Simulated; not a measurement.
# BiPb, a composed functional: a self-consistent calculation at fixed positions

Program: an electronic-structure code (development build), plane waves with its own PAW datasets. The cell is a known structure type with other elements put in, then strained and with its atoms displaced. It was generated, and needn't be a real material.

## Input

Lengths are in Å, energies in eV and positions fractional. Keys for the starting density, mixing and convergence are left out.

```yaml
crystal:
  lattice:
    - [3.894995, -0.051462, -0.075493]
    - [-0.051462, 3.702738, 0.043776]
    - [-0.075493, 0.043776, 3.948578]
  atoms:
    - { symbol: Bi, position: [0.516276, 0.476228, 0.4157] }
    - { symbol: Pb, position: [0.978698, 0.060273, 0.952147] }
kpoints:
  mp_grid: { grid: [5, 5, 5], shift: [0.5, 0.0, 0.0] }
magnetization:
  spin_polarized: false
scf:
  occupations: { method: fermi_dirac }
  lower_state_search: "off"
hamiltonian:
  pseudopotentials: { kind: paw }
  xc:
    exchange: { pbe: { weight: 1.0, kappa: 0.554, mu: 0.1122 } }
    correlation: pbesol
basis:
  ecutwfc: 420
```

## Result

- Free energy: -23947.9374 eV per cell, -11973.9687 eV per atom (its zero depends on the PAW datasets)
- Energy extrapolated to zero smearing: -23947.9169 eV per cell
- Valence electrons: 29
- k-points at the start of the run: 63
- Spin: not polarised

Electrons near each atom are the smooth valence density's integral over a sphere (radii in Å: Bi 1.40, Pb 1.40). The spheres may overlap, only waves up to 11 Å⁻¹ are summed, and the values aren't ionic charges.

| Atom | Electrons |
|---|---|
| Bi 1 | 12.85 |
| Pb 2 | 12.03 |

Long-wave Fourier components of the smooth valence density, as its integral over the cell times exp(-iG·r), in electrons:

| h k l | d, Å | Re | Im |
|---|---|---|---|
| 0 0 1 | 3.946 | 0.34 | -2.29 |
| 1 0 0 | 3.892 | -0.65 | 2.27 |
| 0 1 0 | 3.701 | -1.11 | -4.76 |
| 1 0 -1 | 2.825 | 12.8 | -5.50 |
| 0 1 1 | 2.730 | 12.2 | 3.91 |
| 1 0 1 | 2.720 | 12.4 | 5.72 |
| 1 -1 0 | 2.718 | 12.6 | 1.52 |
| 0 1 -1 | 2.670 | 11.4 | -6.65 |
| 1 1 0 | 2.647 | 13.0 | -1.25 |
| 1 -1 -1 | 2.284 | 1.28 | 4.94 |
| 1 1 -1 | 2.208 | -0.30 | -0.20 |
| 1 -1 1 | 2.195 | -1.51 | 2.19 |
| 1 1 1 | 2.188 | 0.65 | -2.49 |
| 0 0 2 | 1.973 | 5.46 | 6.02 |

This state isn't known to be the ground state.
